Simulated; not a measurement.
# Ga2Pt2Cd2Sb2Te2I2, PBEsol: a self-consistent calculation at fixed positions

Program: an electronic-structure code (development build), plane waves with its own PAW datasets. The cell is a stack of two films. It was generated, and needn't be a real material.

## Input

Lengths are in Å, energies in eV and positions fractional. Keys for the starting density, mixing and convergence are left out.

```yaml
crystal:
  lattice:
    - [7.50394, 0.204182, -0.128865]
    - [-1.403687, -4.053182, 0.025378]
    - [-0.180061, -0.008073, 10.220631]
  atoms:
    - { symbol: Ga, position: [0.614504, 0.639411, 0.053507] }
    - { symbol: Ga, position: [0.166321, 0.852668, 0.1172] }
    - { symbol: Pt, position: [0.252539, 0.42641, 0.223771] }
    - { symbol: Pt, position: [0.844956, 0.725338, 0.280633] }
    - { symbol: Cd, position: [0.512069, 0.017925, 0.233469] }
    - { symbol: Cd, position: [0.848945, 0.20134, 0.057263] }
    - { symbol: Sb, position: [0.997321, 0.409299, 0.691299] }
    - { symbol: Sb, position: [0.515415, 0.104628, 0.665862] }
    - { symbol: Te, position: [0.294927, 0.54541, 0.551347] }
    - { symbol: Te, position: [0.205484, 0.038148, 0.846476] }
    - { symbol: I, position: [0.834059, 0.783271, 0.490426] }
    - { symbol: I, position: [0.650765, 0.692204, 0.860703] }
kpoints:
  mp_grid: { grid: [3, 5, 2], shift: [0.0, 0.5, 0.0] }
magnetization:
  spin_polarized: false
scf:
  occupations: { method: fermi_dirac }
  lower_state_search: "off"
hamiltonian:
  pseudopotentials: { kind: paw }
  xc: pbesol
basis:
  ecutwfc: 420
```

## Result

- Free energy: -90098.5309 eV per cell, -7508.2109 eV per atom (its zero depends on the PAW datasets)
- Energy extrapolated to zero smearing: -90098.4403 eV per cell
- Valence electrons: 198
- k-points at the start of the run: 16
- Spin: not polarised

Electrons near each atom are the smooth valence density's integral over a sphere (radii in Å: Ga 1.40, Pt 1.40, Cd 1.40, Sb 1.40, Te 1.40, I 1.40). The spheres may overlap, only waves up to 11 Å⁻¹ are summed, and the values aren't ionic charges.

| Atom | Electrons |
|---|---|
| Ga 1 | 12.83 |
| Ga 2 | 12.11 |
| Pt 3 | 16.92 |
| Pt 4 | 17.20 |
| Cd 5 | 18.77 |
| Cd 6 | 18.79 |
| Sb 7 | 13.09 |
| Sb 8 | 13.12 |
| Te 9 | 14.22 |
| Te 10 | 14.07 |
| I 11 | 15.48 |
| I 12 | 15.55 |

Long-wave Fourier components of the smooth valence density, as its integral over the cell times exp(-iG·r), in electrons:

| h k l | d, Å | Re | Im |
|---|---|---|---|
| 0 0 1 | 10.216 | 16.8 | -18.2 |
| 1 0 0 | 7.021 | -2.85 | 10.6 |
| 1 0 -1 | 5.876 | -7.83 | 7.20 |
| 1 0 1 | 5.700 | 1.83 | 7.96 |
| 0 0 2 | 5.108 | -20.0 | -31.2 |
| 1 0 -2 | 4.196 | 22.3 | 18.3 |
| 1 -1 0 | 4.176 | 8.39 | 7.77 |
| 1 0 2 | 4.068 | 0.01 | 19.2 |
| 0 1 0 | 4.013 | 3.55 | 18.5 |
| 1 -1 -1 | 3.892 | 0.13 | 0.82 |
| 1 -1 1 | 3.840 | 4.75 | -0.54 |
| 0 1 1 | 3.736 | 24.8 | -11.8 |
| 0 1 -1 | 3.735 | 0.72 | -3.44 |
| 2 0 0 | 3.511 | -18.2 | 2.99 |

This state isn't known to be the ground state.
